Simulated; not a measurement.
# Si4Ga4, PBE: a self-consistent calculation at fixed positions

Program: an electronic-structure code (development build), plane waves with its own PAW datasets. The cell is a known structure type with other elements put in, then strained and with its atoms displaced. It was generated, and needn't be a real material.

## Input

Lengths are in Å, energies in eV and positions fractional. Keys for the starting density, mixing and convergence are left out.

```yaml
crystal:
  lattice:
    - [5.995277, 0.102603, 0.192408]
    - [0.100518, 6.02411, 0.059872]
    - [0.102897, 0.032682, 3.275052]
  atoms:
    - { symbol: Si, position: [0.195944, 0.966485, 0.244527] }
    - { symbol: Si, position: [0.83322, 0.942985, 0.802392] }
    - { symbol: Si, position: [0.712727, 0.519605, 0.781319] }
    - { symbol: Si, position: [0.272556, 0.49256, 0.272432] }
    - { symbol: Ga, position: [0.63078, 0.188122, 0.292882] }
    - { symbol: Ga, position: [0.406453, 0.816075, 0.754245] }
    - { symbol: Ga, position: [0.100092, 0.314127, 0.744112] }
    - { symbol: Ga, position: [0.964075, 0.711, 0.258264] }
kpoints:
  mp_grid: { grid: [3, 3, 6], shift: [0.5, 0.5, 0.0] }
magnetization:
  spin_polarized: false
scf:
  occupations: { method: fermi_dirac }
  lower_state_search: "off"
hamiltonian:
  pseudopotentials: { kind: paw }
  xc: pbe
basis:
  ecutwfc: 420
```

## Result

- Free energy: -17668.8550 eV per cell, -2208.6069 eV per atom (its zero depends on the PAW datasets)
- Energy extrapolated to zero smearing: -17668.8044 eV per cell
- Valence electrons: 68
- k-points at the start of the run: 28
- Spin: not polarised

Electrons near each atom are the smooth valence density's integral over a sphere (radii in Å: Si 1.40, Ga 1.40). The spheres may overlap, only waves up to 11 Å⁻¹ are summed, and the values aren't ionic charges.

| Atom | Electrons |
|---|---|
| Si 1 | 3.95 |
| Si 2 | 3.75 |
| Si 3 | 3.43 |
| Si 4 | 3.81 |
| Ga 5 | 12.11 |
| Ga 6 | 12.54 |
| Ga 7 | 12.49 |
| Ga 8 | 13.07 |

Long-wave Fourier components of the smooth valence density, as its integral over the cell times exp(-iG·r), in electrons:

| h k l | d, Å | Re | Im |
|---|---|---|---|
| 0 1 0 | 6.021 | 1.50 | 2.36 |
| 1 0 0 | 5.984 | 4.51 | -2.48 |
| 1 1 0 | 4.316 | -5.76 | 3.53 |
| 1 -1 0 | 4.176 | -13.6 | 1.05 |
| 0 0 1 | 3.270 | -2.56 | 0.20 |
| 0 2 0 | 3.010 | -23.0 | 3.75 |
| 2 0 0 | 2.992 | 10.4 | -5.28 |
| 1 0 1 | 2.948 | 15.7 | -4.27 |
| 0 1 1 | 2.896 | 0.31 | 1.37 |
| 0 1 -1 | 2.852 | -0.76 | 3.45 |
| 1 0 -1 | 2.796 | -14.1 | 1.78 |
| 1 2 0 | 2.725 | 9.74 | 0.61 |
| 2 1 0 | 2.715 | -27.7 | 10.9 |
| 1 1 1 | 2.683 | 27.5 | -8.25 |

This state isn't known to be the ground state.
